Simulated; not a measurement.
# AsF6Zr, PBE: a self-consistent calculation at fixed positions

Program: an electronic-structure code (development build), plane waves with its own PAW datasets. The cell is a known structure type with other elements put in, then strained and with its atoms displaced. It was generated, and needn't be a real material.

## Input

Lengths are in Å, energies in eV and positions fractional. Keys for the starting density, mixing and convergence are left out.

```yaml
crystal:
  lattice:
    - [0.05757, 4.223109, 4.228248]
    - [4.156691, 0.116306, 4.169511]
    - [4.187022, 4.194704, 0.085975]
  atoms:
    - { symbol: As, position: [0.562508, 0.484569, 0.472967] }
    - { symbol: F, position: [0.295377, 0.250865, 0.789275] }
    - { symbol: F, position: [0.76502, 0.721946, 0.275339] }
    - { symbol: F, position: [0.724206, 0.266275, 0.21371] }
    - { symbol: F, position: [0.210059, 0.772584, 0.779274] }
    - { symbol: F, position: [0.29453, 0.782801, 0.212608] }
    - { symbol: F, position: [0.782758, 0.239033, 0.732652] }
    - { symbol: Zr, position: [0.953391, 0.99432, 0.996806] }
kpoints:
  mp_grid: { grid: [4, 4, 4], shift: [0.5, 0.5, 0.5] }
magnetization:
  spin_polarized: false
scf:
  occupations: { method: fermi_dirac }
  lower_state_search: "off"
hamiltonian:
  pseudopotentials: { kind: paw }
  xc: pbe
basis:
  ecutwfc: 420
```

## Result

- Free energy: -13892.1258 eV per cell, -1736.5157 eV per atom (its zero depends on the PAW datasets)
- Energy extrapolated to zero smearing: -13892.0538 eV per cell
- Valence electrons: 69
- k-points at the start of the run: 32
- Spin: not polarised

Electrons near each atom are the smooth valence density's integral over a sphere (radii in Å: As 1.40, F 0.96, Zr 1.40). The spheres may overlap, only waves up to 11 Å⁻¹ are summed, and the values aren't ionic charges.

| Atom | Electrons |
|---|---|
| As 1 | 14.18 |
| F 2 | 6.66 |
| F 3 | 6.83 |
| F 4 | 6.75 |
| F 5 | 6.78 |
| F 6 | 6.66 |
| F 7 | 6.84 |
| Zr 8 | 10.92 |

Long-wave Fourier components of the smooth valence density, as its integral over the cell times exp(-iG·r), in electrons:

| h k l | d, Å | Re | Im |
|---|---|---|---|
| 1 1 1 | 4.892 | -6.21 | 5.53 |
| 1 0 0 | 4.802 | -4.38 | 7.23 |
| 0 0 1 | 4.759 | 0.40 | -1.77 |
| 0 1 0 | 4.712 | -2.88 | -1.14 |
| 1 1 0 | 4.154 | 30.3 | -2.31 |
| 1 0 1 | 4.148 | 29.6 | -1.28 |
| 0 1 1 | 4.142 | 31.3 | 4.46 |
| 2 1 1 | 2.988 | 4.39 | 11.1 |
| 1 1 2 | 2.962 | 3.54 | -4.24 |
| 1 2 1 | 2.942 | 4.67 | 2.19 |
| 1 0 -1 | 2.924 | 2.44 | -9.97 |
| 1 -1 0 | 2.901 | 3.50 | -7.58 |
| 0 1 -1 | 2.886 | 5.25 | -2.65 |
| 2 1 2 | 2.542 | -3.32 | 9.40 |

This state isn't known to be the ground state.
